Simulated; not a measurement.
# WBr6Cs2F, PBE: a self-consistent calculation at fixed positions

Program: an electronic-structure code (development build), plane waves with its own PAW datasets. The cell is a crystal's, with a point defect. It was generated, and needn't be a real material.

## Input

Lengths are in Å, energies in eV and positions fractional. Keys for the starting density, mixing and convergence are left out.

```yaml
crystal:
  lattice:
    - [-0.022431, 5.414669, 5.416211]
    - [5.419565, -0.055419, 5.449199]
    - [5.384975, 5.413067, -0.020828]
  atoms:
    - { symbol: W, position: [0.999373, 0.024515, 0.971303] }
    - { symbol: Br, position: [0.770724, 0.237116, 0.224643] }
    - { symbol: Br, position: [0.270333, 0.722356, 0.277418] }
    - { symbol: Br, position: [0.275156, 0.7727, 0.734745] }
    - { symbol: Br, position: [0.757214, 0.248188, 0.787656] }
    - { symbol: Br, position: [0.250753, 0.240871, 0.752585] }
    - { symbol: Br, position: [0.753186, 0.795966, 0.190971] }
    - { symbol: Cs, position: [0.281726, 0.226985, 0.250149] }
    - { symbol: Cs, position: [0.752886, 0.740277, 0.724585] }
    - { symbol: F, position: [0.507371, 0.40806, 0.534829] }
kpoints:
  mp_grid: { grid: [3, 3, 3], shift: [0.5, 0.0, 0.5] }
magnetization:
  spin_polarized: false
scf:
  occupations: { method: fermi_dirac }
  lower_state_search: "off"
hamiltonian:
  pseudopotentials: { kind: paw }
  xc: pbe
basis:
  ecutwfc: 420
```

## Result

- Free energy: -39240.3835 eV per cell, -3924.0383 eV per atom (its zero depends on the PAW datasets)
- Energy extrapolated to zero smearing: -39240.2564 eV per cell
- Valence electrons: 81
- k-points at the start of the run: 14
- Spin: not polarised

Electrons near each atom are the smooth valence density's integral over a sphere (radii in Å: W 1.40, Br 1.40, Cs 1.40, F 0.96). The spheres may overlap, only waves up to 11 Å⁻¹ are summed, and the values aren't ionic charges.

| Atom | Electrons |
|---|---|
| W 1 | 12.16 |
| Br 2 | 6.08 |
| Br 3 | 5.98 |
| Br 4 | 6.05 |
| Br 5 | 6.19 |
| Br 6 | 6.07 |
| Br 7 | 6.09 |
| Cs 8 | 6.69 |
| Cs 9 | 6.69 |
| F 10 | 6.61 |

Long-wave Fourier components of the smooth valence density, as its integral over the cell times exp(-iG·r), in electrons:

| h k l | d, Å | Re | Im |
|---|---|---|---|
| 0 1 0 | 6.320 | 8.77 | -5.58 |
| 1 0 0 | 6.270 | 3.16 | 0.40 |
| 0 0 1 | 6.267 | 6.69 | 3.65 |
| 1 1 1 | 6.235 | 9.36 | -2.00 |
| 1 1 0 | 5.443 | 15.2 | 1.30 |
| 1 0 1 | 5.441 | 16.0 | 5.30 |
| 0 1 1 | 5.413 | 16.0 | -1.16 |
| 0 1 -1 | 3.867 | 14.6 | 0.09 |
| 1 -1 0 | 3.858 | 14.4 | -0.77 |
| 1 2 1 | 3.842 | 13.7 | 5.46 |
| 1 0 -1 | 3.834 | 16.0 | 2.44 |
| 2 1 1 | 3.829 | 15.4 | 2.02 |
| 1 1 2 | 3.818 | 15.8 | 8.06 |
| 1 -1 1 | 3.299 | 5.33 | 7.77 |

This state isn't known to be the ground state.
